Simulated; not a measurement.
# Ni2TiSn, PBEsol with spin-orbit coupling: a self-consistent calculation at fixed positions

Program: an electronic-structure code (development build), plane waves with its own PAW datasets. The cell is a known structure type with other elements put in, at an estimated volume, with no exact symmetry. It was generated, and needn't be a real material.

## Input

Lengths are in Å, energies in eV and positions fractional. Keys for the starting density, mixing and convergence are left out.

```yaml
crystal:
  lattice:
    - [-0.050982, 2.982027, 2.997738]
    - [3.040323, -0.089755, 3.036511]
    - [2.999482, 2.979959, -0.048914]
  atoms:
    - { symbol: Ni, position: [0.242556, 0.255875, 0.239034], spin: 1.47, spin_axis: [-0.69554, -0.04485, 0.71709] }
    - { symbol: Ni, position: [0.766199, 0.741803, 0.740071], spin: 1.47, spin_axis: [-0.67394, -0.73879, -0.00263] }
    - { symbol: Ti, position: [0.510473, 0.490117, 0.517697] }
    - { symbol: Sn, position: [0.014889, 0.004285, 0.008574] }
kpoints:
  mp_grid: { grid: [5, 5, 5], shift: [0.5, 0.5, 0.0] }
magnetization:
  noncollinear: true
  spin_orbit: true
scf:
  occupations: { method: fermi_dirac, width: 0.0341 }
hamiltonian:
  pseudopotentials: { kind: paw_fr }
  xc: pbesol
basis:
  ecutwfc: 420
```

## Result

The moments were held by a constraint that the input above leaves out: spin_locking {"lock_directions": true}.

- Free energy: -20038.1707 eV per cell, -5009.5427 eV per atom (its zero depends on the PAW datasets)
- Energy extrapolated to zero smearing: -20038.1631 eV per cell
- Valence electrons: 62
- k-points at the start of the run: 125
- Spin: spinor wavefunctions, with every site's spin moment under 0.01 μB

Electrons near each atom are the smooth valence density's integral over a sphere (radii in Å: Ni 1.38, Ti 1.40, Sn 1.40). The spheres may overlap, only waves up to 11 Å⁻¹ are summed, and the values aren't ionic charges.

| Atom | Electrons |
|---|---|
| Ni 1 | 17.90 |
| Ni 2 | 17.88 |
| Ti 3 | 11.03 |
| Sn 4 | 12.64 |

Long-wave Fourier components of the smooth valence density, as the integral over the cell of the density times exp(-iG·r), in electrons:

| h k l | d, Å | Re | Im |
|---|---|---|---|
| 0 1 0 | 3.573 | -0.20 | -0.78 |
| 1 0 0 | 3.512 | 3.23 | -0.39 |
| 0 0 1 | 3.509 | 1.21 | 0.42 |
| 1 1 1 | 3.434 | -0.01 | -0.69 |
| 0 1 1 | 3.044 | -11.8 | -3.06 |
| 1 1 0 | 3.041 | -11.9 | -0.47 |
| 1 0 1 | 3.024 | -12.0 | -3.59 |
| 1 -1 0 | 2.179 | 33.3 | -1.83 |
| 0 1 -1 | 2.176 | 33.3 | -0.24 |
| 1 0 -1 | 2.156 | 33.0 | -2.06 |
| 1 2 1 | 2.147 | 32.9 | -0.23 |
| 2 1 1 | 2.114 | 32.1 | -1.99 |
| 1 1 2 | 2.114 | 32.1 | 0.03 |
| 1 -1 1 | 1.855 | 2.83 | 0.54 |
